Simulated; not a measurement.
# GdPbAu, r2SCAN: a self-consistent calculation at fixed positions

Program: an electronic-structure code (development build), plane waves with its own PAW datasets. The cell is strained, with displaced atoms. It was generated, and needn't be a real material.

## Input

Lengths are in Å, energies in eV and positions fractional. Keys for the starting density, mixing and convergence are left out.

```yaml
crystal:
  lattice:
    - [-0.038908, 3.419669, 3.406887]
    - [3.419704, 0.021884, 3.346095]
    - [3.48935, 3.428523, -0.047762]
  atoms:
    - { symbol: Gd, position: [0.524751, 0.504656, 0.501054] }
    - { symbol: Pb, position: [0.017479, 0.971932, 0.996419] }
    - { symbol: Au, position: [0.254764, 0.241743, 0.257003] }
kpoints:
  mp_grid: { grid: [5, 5, 5], shift: [0.0, 0.0, 0.5] }
magnetization:
  spin_polarized: false
scf:
  occupations: { method: fermi_dirac }
  lower_state_search: standard
hamiltonian:
  pseudopotentials: { kind: paw }
  xc: r2scan
basis:
  ecutwfc: 500
```

## Result

- Free energy: -34424.8442 eV per cell, -11474.9481 eV per atom (its zero depends on the PAW datasets)
- Energy extrapolated to zero smearing: -34424.7589 eV per cell
- Valence electrons: 51
- k-points at the start of the run: 63
- Spin: not polarised

Electrons near each atom are the smooth valence density's integral over a sphere (radii in Å: Gd 1.40, Pb 1.40, Au 1.40). The spheres may overlap, only waves up to 11 Å⁻¹ are summed, and the values aren't ionic charges.

| Atom | Electrons |
|---|---|
| Gd 1 | 15.83 |
| Pb 2 | 12.14 |
| Au 3 | 18.00 |

Long-wave Fourier components of the smooth valence density, as its integral over the cell times exp(-iG·r), in electrons:

| h k l | d, Å | Re | Im |
|---|---|---|---|
| 0 0 1 | 4.007 | -3.87 | -14.1 |
| 1 0 0 | 3.994 | -3.55 | -13.4 |
| 1 1 1 | 3.934 | -2.72 | 17.5 |
| 0 1 0 | 3.901 | -2.60 | -12.1 |
| 0 1 1 | 3.473 | 7.04 | 1.17 |
| 1 0 1 | 3.413 | 6.94 | -1.64 |
| 1 1 0 | 3.399 | 6.85 | -1.86 |
| 1 0 -1 | 2.468 | 24.0 | -1.93 |
| 1 1 2 | 2.445 | 23.7 | -1.68 |
| 1 -1 0 | 2.423 | 23.3 | -3.45 |
| 2 1 1 | 2.413 | 23.0 | -3.50 |
| 0 1 -1 | 2.404 | 23.2 | 1.57 |
| 1 2 1 | 2.392 | 22.8 | -0.09 |
| 0 1 2 | 2.110 | -2.39 | 8.91 |

This state isn't known to be the ground state.
